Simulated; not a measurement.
# O8Mg2Ti4Si2, r2SCAN: a self-consistent calculation at fixed positions

Program: an electronic-structure code (development build), plane waves with its own PAW datasets. The cell is a known structure type with other elements put in, at an estimated volume. It was generated, and needn't be a real material.

## Input

Lengths are in Å, energies in eV and positions fractional. Keys for the starting density, mixing and convergence are left out.

```yaml
crystal:
  lattice:
    - [6.767518, 0.0, 0.0]
    - [0.0, 5.29053, 0.0]
    - [0.002653, 0.0, 5.074433]
  atoms:
    - { symbol: O, position: [0.71678, 0.60026, 0.43548] }
    - { symbol: O, position: [0.21678, 0.39974, 0.93548] }
    - { symbol: O, position: [0.27791, 0.71452, 0.31204] }
    - { symbol: O, position: [0.77791, 0.28548, 0.81204] }
    - { symbol: Mg, position: [0.0, 0.18612, 0.0] }
    - { symbol: Mg, position: [0.5, 0.81388, 0.5] }
    - { symbol: O, position: [0.93827, 0.21182, 0.36245] }
    - { symbol: O, position: [0.43827, 0.78818, 0.86245] }
    - { symbol: O, position: [0.55832, 0.15553, 0.42645] }
    - { symbol: O, position: [0.05832, 0.84447, 0.92645] }
    - { symbol: Ti, position: [0.49469, 0.18565, 0.98922] }
    - { symbol: Ti, position: [0.99469, 0.81435, 0.48922] }
    - { symbol: Ti, position: [0.7499, 0.6718, 0.98468] }
    - { symbol: Ti, position: [0.2499, 0.3282, 0.48468] }
    - { symbol: Si, position: [0.24768, 0.68748, 0.00561] }
    - { symbol: Si, position: [0.74768, 0.31252, 0.50561] }
kpoints:
  mp_grid: { grid: [3, 4, 4], shift: [0.0, 0.5, 0.0] }
magnetization:
  spin_polarized: false
scf:
  occupations: { method: fermi_dirac, width: 0.0419 }
  lower_state_search: "off"
hamiltonian:
  pseudopotentials: { kind: paw }
  xc: r2scan
basis:
  ecutwfc: 500
```

## Result

- Free energy: -19705.0186 eV per cell, -1231.5637 eV per atom (its zero depends on the PAW datasets)
- Energy extrapolated to zero smearing: -19704.9738 eV per cell
- Valence electrons: 124
- k-points at the start of the run: 14
- Spin: not polarised

Electrons near each atom are the smooth valence density's integral over a sphere (radii in Å: O 0.95, Mg 1.40, Ti 1.40, Si 1.40). The spheres may overlap, only waves up to 11 Å⁻¹ are summed, and the values aren't ionic charges.

| Atom | Electrons |
|---|---|
| O 1 | 5.96 |
| O 2 | 5.96 |
| O 3 | 5.99 |
| O 4 | 5.99 |
| Mg 5 | 10.49 |
| Mg 6 | 10.49 |
| O 7 | 5.96 |
| O 8 | 5.96 |
| O 9 | 5.94 |
| O 10 | 5.94 |
| Ti 11 | 10.87 |
| Ti 12 | 10.87 |
| Ti 13 | 10.83 |
| Ti 14 | 10.83 |
| Si 15 | 8.36 |
| Si 16 | 8.36 |

Long-wave Fourier components of the smooth valence density, as its integral over the cell times exp(-iG·r), in electrons:

| h k l | d, Å | Re | Im |
|---|---|---|---|
| 0 1 0 | 5.290 | 0.78 | 0.00 |
| 1 1 0 | 4.168 | -2.03 | -2.62 |
| 1 -1 0 | 4.168 | 2.03 | 2.62 |
| 1 0 1 | 4.061 | 0.73 | 0.73 |
| 1 0 -1 | 4.059 | 5.84 | 3.96 |
| 0 1 1 | 3.662 | -0.05 | -7.44 |
| 0 1 -1 | 3.662 | 0.05 | -7.44 |
| 2 0 0 | 3.384 | 8.38 | 0.56 |
| 1 1 1 | 3.221 | 2.43 | -3.40 |
| 1 -1 1 | 3.221 | 2.43 | -3.40 |
| 1 1 -1 | 3.220 | 0.09 | -1.91 |
| 1 -1 -1 | 3.220 | 0.09 | -1.91 |
| 2 1 0 | 2.851 | 31.3 | 0.85 |
| 2 -1 0 | 2.851 | 31.3 | 0.85 |

This state isn't known to be the ground state.
